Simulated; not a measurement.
# K4Ni2F9Cl, a composed functional: a self-consistent calculation at fixed positions

Program: an electronic-structure code (development build), plane waves with its own PAW datasets. The cell is a crystal's, with a point defect. It was generated, and needn't be a real material.

## Input

Lengths are in Å, energies in eV and positions fractional. Keys for the starting density, mixing and convergence are left out.

```yaml
crystal:
  lattice:
    - [0.015111, 5.831942, -0.150751]
    - [6.269798, -2.898711, 0.129587]
    - [3.26432, 0.178548, -6.843079]
  atoms:
    - { symbol: K, position: [0.437092, 0.943067, 0.228701] }
    - { symbol: K, position: [0.508266, 0.029786, 0.749794] }
    - { symbol: K, position: [0.137996, 0.33619, 0.223934] }
    - { symbol: K, position: [0.872973, 0.713971, 0.769407] }
    - { symbol: Ni, position: [0.235373, 0.41191, 0.676459] }
    - { symbol: Ni, position: [0.810328, 0.622851, 0.29411] }
    - { symbol: F, position: [0.494316, 0.51868, 0.47986] }
    - { symbol: F, position: [0.996164, 0.51489, 0.517208] }
    - { symbol: F, position: [0.057239, 0.118674, 0.673897] }
    - { symbol: Cl, position: [0.959763, 0.886104, 0.328793] }
    - { symbol: F, position: [0.365492, 0.700632, 0.693627] }
    - { symbol: F, position: [0.649557, 0.320584, 0.316228] }
    - { symbol: F, position: [0.36755, 0.294373, 0.893072] }
    - { symbol: F, position: [0.052548, 0.685919, 0.116104] }
    - { symbol: F, position: [0.617733, 0.739123, 0.088299] }
    - { symbol: F, position: [0.930198, 0.299454, 0.890487] }
kpoints:
  mp_grid: { grid: [4, 3, 3], shift: [0.0, 0.5, 0.5] }
magnetization:
  spin_polarized: false
scf:
  occupations: { method: fermi_dirac }
  lower_state_search: "off"
hamiltonian:
  pseudopotentials: { kind: paw }
  xc: { exchange: b88, correlation: pbe }
total_charge: 1
basis:
  ecutwfc: 420
```

## Result

- Free energy: -26245.7027 eV per cell, -1640.3564 eV per atom (its zero depends on the PAW datasets)
- Energy extrapolated to zero smearing: -26245.5975 eV per cell
- Valence electrons: 141
- k-points at the start of the run: 19
- Spin: not polarised

Electrons near each atom are the smooth valence density's integral over a sphere (radii in Å: K 1.40, Ni 1.38, F 0.96, Cl 1.28). The spheres may overlap, only waves up to 11 Å⁻¹ are summed, and the values aren't ionic charges.

| Atom | Electrons |
|---|---|
| K 1 | 7.89 |
| K 2 | 7.85 |
| K 3 | 7.87 |
| K 4 | 7.86 |
| Ni 5 | 18.39 |
| Ni 6 | 19.24 |
| F 7 | 6.75 |
| F 8 | 6.62 |
| F 9 | 6.67 |
| Cl 10 | 6.80 |
| F 11 | 6.67 |
| F 12 | 6.69 |
| F 13 | 6.62 |
| F 14 | 6.75 |
| F 15 | 6.61 |
| F 16 | 6.59 |

Long-wave Fourier components of the smooth valence density, as its integral over the cell times exp(-iG·r), in electrons:

| h k l | d, Å | Re | Im |
|---|---|---|---|
| 0 0 1 | 6.864 | -11.8 | 0.06 |
| 0 1 1 | 5.729 | 35.2 | 2.45 |
| 0 1 0 | 5.689 | -32.3 | 5.86 |
| 1 -1 0 | 5.221 | 11.5 | 0.70 |
| 1 0 0 | 5.151 | 9.46 | -3.98 |
| 1 0 1 | 4.685 | 26.9 | -0.23 |
| 1 -1 -1 | 4.490 | 24.4 | -2.64 |
| 1 -1 1 | 3.886 | -33.7 | 2.47 |
| 1 0 -1 | 3.720 | -29.9 | 5.38 |
| 0 1 2 | 3.715 | 5.37 | -2.52 |
| 0 1 -1 | 3.681 | -5.41 | -1.81 |
| 0 0 2 | 3.432 | -39.5 | -5.93 |
| 1 1 1 | 3.396 | -18.0 | 0.86 |
| 1 -2 -1 | 3.357 | -6.78 | -0.93 |

This state isn't known to be the ground state.
